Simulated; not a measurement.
# HoSi2Mn2, a composed functional: a self-consistent calculation at fixed positions

Program: an electronic-structure code (development build), plane waves with its own PAW datasets. The cell is strained, with displaced atoms. It was generated, and needn't be a real material.

## Input

Lengths are in Å, energies in eV and positions fractional. Keys for the starting density, mixing and convergence are left out.

```yaml
crystal:
  lattice:
    - [-0.020523, 3.856825, 0.019411]
    - [3.867006, -0.020523, -0.013085]
    - [1.940689, 1.89227, -5.141379]
  atoms:
    - { symbol: Ho, position: [0.000445, 0.990196, 0.99783] }
    - { symbol: Si, position: [0.36829, 0.37149, 0.254962] }
    - { symbol: Si, position: [0.656914, 0.661387, 0.73508] }
    - { symbol: Mn, position: [0.749813, 0.224109, 0.490361] }
    - { symbol: Mn, position: [0.231264, 0.774314, 0.494854] }
kpoints:
  mp_grid: { grid: [5, 5, 4], shift: [0.5, 0.0, 0.0] }
magnetization:
  spin_polarized: false
scf:
  occupations: { method: fermi_dirac }
  lower_state_search: "off"
hamiltonian:
  pseudopotentials: { kind: paw }
  xc: { exchange: { rpbe: 0.3, slater: 0.7 }, correlation: lyp }
basis:
  ecutwfc: 420
```

## Result

- Free energy: -20006.1156 eV per cell, -4001.2231 eV per atom (its zero depends on the PAW datasets)
- Energy extrapolated to zero smearing: -20005.7011 eV per cell
- Valence electrons: 59
- k-points at the start of the run: 51
- Spin: not polarised

Electrons near each atom are the smooth valence density's integral over a sphere (radii in Å: Ho 1.40, Si 1.40, Mn 1.40). The spheres may overlap, only waves up to 11 Å⁻¹ are summed, and the values aren't ionic charges.

| Atom | Electrons |
|---|---|
| Ho 1 | 19.01 |
| Si 2 | 3.94 |
| Si 3 | 4.03 |
| Mn 4 | 15.13 |
| Mn 5 | 15.11 |

Long-wave Fourier components of the smooth valence density, as the integral over the cell of the density times exp(-iG·r), in electrons:

| h k l | d, Å | Re | Im |
|---|---|---|---|
| 0 0 1 | 5.144 | -8.96 | -0.99 |
| 0 1 1 | 3.628 | 8.64 | 1.15 |
| 1 0 0 | 3.623 | 14.5 | 0.21 |
| 0 1 0 | 3.612 | 16.8 | 1.19 |
| 1 0 1 | 3.599 | 11.6 | 0.18 |
| 1 -1 0 | 2.745 | -4.81 | -1.83 |
| 1 1 1 | 2.716 | -5.15 | -1.53 |
| 1 0 -1 | 2.576 | 11.8 | -0.37 |
| 0 1 2 | 2.574 | 16.5 | 1.36 |
| 0 0 2 | 2.572 | 29.3 | 1.98 |
| 0 1 -1 | 2.557 | 10.4 | 0.52 |
| 1 0 2 | 2.550 | 13.5 | 0.35 |
| 1 -1 -1 | 2.434 | 28.8 | -0.75 |
| 1 -1 1 | 2.410 | 28.5 | 1.17 |

This state isn't known to be the ground state. Spin polarisation was switched off, and a magnetic state may lie much lower.
